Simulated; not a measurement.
# S4Cu2Sc2, PBE: a self-consistent calculation at fixed positions

Program: an electronic-structure code (development build), plane waves with its own PAW datasets. The cell is strained, with displaced atoms. It was generated, and needn't be a real material.

## Input

Lengths are in Å, energies in eV and positions fractional. Keys for the starting density, mixing and convergence are left out.

```yaml
crystal:
  lattice:
    - [5.428385, 3.131764, 0.010443]
    - [-1.820738, 3.151294, 0.032832]
    - [-0.018285, 0.051367, 6.281244]
  atoms:
    - { symbol: S, position: [0.160336, 0.496904, 0.769814] }
    - { symbol: S, position: [0.655782, 0.97679, 0.779026] }
    - { symbol: S, position: [0.321561, 0.998356, 0.259855] }
    - { symbol: S, position: [0.832818, 0.514792, 0.256956] }
    - { symbol: Cu, position: [0.165685, 0.477745, 0.399071] }
    - { symbol: Cu, position: [0.674495, 0.988719, 0.423636] }
    - { symbol: Sc, position: [0.004734, 0.976344, 0.006393] }
    - { symbol: Sc, position: [0.501487, 0.542491, 0.986292] }
kpoints:
  mp_grid: { grid: [3, 5, 3], shift: [0.5, 0.0, 0.0] }
magnetization:
  spin_polarized: false
scf:
  occupations: { method: fermi_dirac }
  lower_state_search: "off"
hamiltonian:
  pseudopotentials: { kind: paw }
  xc: pbe
basis:
  ecutwfc: 420
```

## Result

- Free energy: -21139.9651 eV per cell, -2642.4956 eV per atom (its zero depends on the PAW datasets)
- Energy extrapolated to zero smearing: -21139.9635 eV per cell
- Valence electrons: 84
- k-points at the start of the run: 23
- Spin: not polarised

Electrons near each atom are the smooth valence density's integral over a sphere (radii in Å: S 1.32, Cu 1.40, Sc 1.40). The spheres may overlap, only waves up to 11 Å⁻¹ are summed, and the values aren't ionic charges.

| Atom | Electrons |
|---|---|
| S 1 | 5.45 |
| S 2 | 5.57 |
| S 3 | 5.59 |
| S 4 | 5.58 |
| Cu 5 | 18.85 |
| Cu 6 | 18.68 |
| Sc 7 | 9.67 |
| Sc 8 | 9.73 |

Long-wave Fourier components of the smooth valence density, as the integral over the cell of the density times exp(-iG·r), in electrons:

| h k l | d, Å | Re | Im |
|---|---|---|---|
| 0 0 1 | 6.280 | -10.3 | -18.2 |
| 1 0 0 | 6.267 | 1.05 | 0.01 |
| 1 0 1 | 4.443 | -1.86 | -4.32 |
| 1 0 -1 | 4.429 | 1.58 | 1.37 |
| 0 1 0 | 3.639 | 0.28 | 2.80 |
| 0 1 1 | 3.173 | -1.96 | 4.54 |
| 1 -1 0 | 3.148 | -3.89 | 27.8 |
| 1 1 0 | 3.146 | -10.6 | 22.9 |
| 0 0 2 | 3.140 | 14.7 | 29.3 |
| 2 0 0 | 3.134 | -8.41 | -26.0 |
| 0 1 -1 | 3.125 | -0.10 | 2.51 |
| 1 1 1 | 2.832 | 29.4 | -11.5 |
| 1 -1 -1 | 2.830 | 15.5 | -26.6 |
| 1 0 2 | 2.811 | -0.48 | 3.46 |

This state isn't known to be the ground state.
